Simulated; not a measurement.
# CdCsCl2, PBE: a self-consistent calculation at fixed positions

Program: an electronic-structure code (development build), plane waves with its own PAW datasets. The cell is a known structure type with other elements put in, then strained and with its atoms displaced. It was generated, and needn't be a real material.

## Input

Lengths are in Å, energies in eV and positions fractional. Keys for the starting density, mixing and convergence are left out.

```yaml
crystal:
  lattice:
    - [5.186033, -0.044505, -0.090345]
    - [1.674629, 4.874498, 0.034777]
    - [1.623608, 1.263817, 4.703992]
  atoms:
    - { symbol: Cd, position: [0.475861, 0.521373, 0.512665] }
    - { symbol: Cs, position: [0.026288, 0.989133, 0.997353] }
    - { symbol: Cl, position: [0.287939, 0.321657, 0.292309] }
    - { symbol: Cl, position: [0.696505, 0.694827, 0.727275] }
kpoints:
  mp_grid: { grid: [4, 4, 4], shift: [0.5, 0.5, 0.5] }
magnetization:
  spin_polarized: false
scf:
  occupations: { method: fermi_dirac, width: 0.0185 }
  lower_state_search: "off"
hamiltonian:
  pseudopotentials: { kind: paw }
  xc: pbe
basis:
  ecutwfc: 420
```

## Result

- Free energy: -16087.5849 eV per cell, -4021.8962 eV per atom (its zero depends on the PAW datasets)
- Energy extrapolated to zero smearing: -16087.5837 eV per cell
- Valence electrons: 43
- k-points at the start of the run: 32
- Spin: not polarised

Electrons near each atom are the smooth valence density's integral over a sphere (radii in Å: Cd 1.40, Cs 1.40, Cl 1.28). The spheres may overlap, only waves up to 11 Å⁻¹ are summed, and the values aren't ionic charges.

| Atom | Electrons |
|---|---|
| Cd 1 | 18.84 |
| Cs 2 | 6.71 |
| Cl 3 | 6.28 |
| Cl 4 | 6.27 |

Long-wave Fourier components of the smooth valence density, as its integral over the cell times exp(-iG·r), in electrons:

| h k l | d, Å | Re | Im |
|---|---|---|---|
| 1 0 0 | 4.807 | -14.1 | -3.64 |
| 0 0 1 | 4.715 | -13.3 | 1.56 |
| 0 1 0 | 4.703 | -15.2 | 2.84 |
| 0 1 1 | 3.905 | 11.9 | -2.05 |
| 1 1 0 | 3.855 | 12.6 | -0.14 |
| 1 1 1 | 3.811 | -3.65 | 0.13 |
| 1 0 1 | 3.794 | 11.5 | 0.58 |
| 1 0 -1 | 3.056 | 23.5 | 3.37 |
| 1 -1 0 | 3.020 | 22.9 | 3.84 |
| 0 1 -1 | 2.951 | 22.9 | -0.52 |
| 1 -1 -1 | 2.592 | -11.0 | -5.12 |
| 1 1 -1 | 2.534 | -12.3 | -1.52 |
| 1 2 1 | 2.510 | 14.8 | -2.50 |
| 2 1 1 | 2.510 | 15.5 | 0.58 |

This state isn't known to be the ground state.
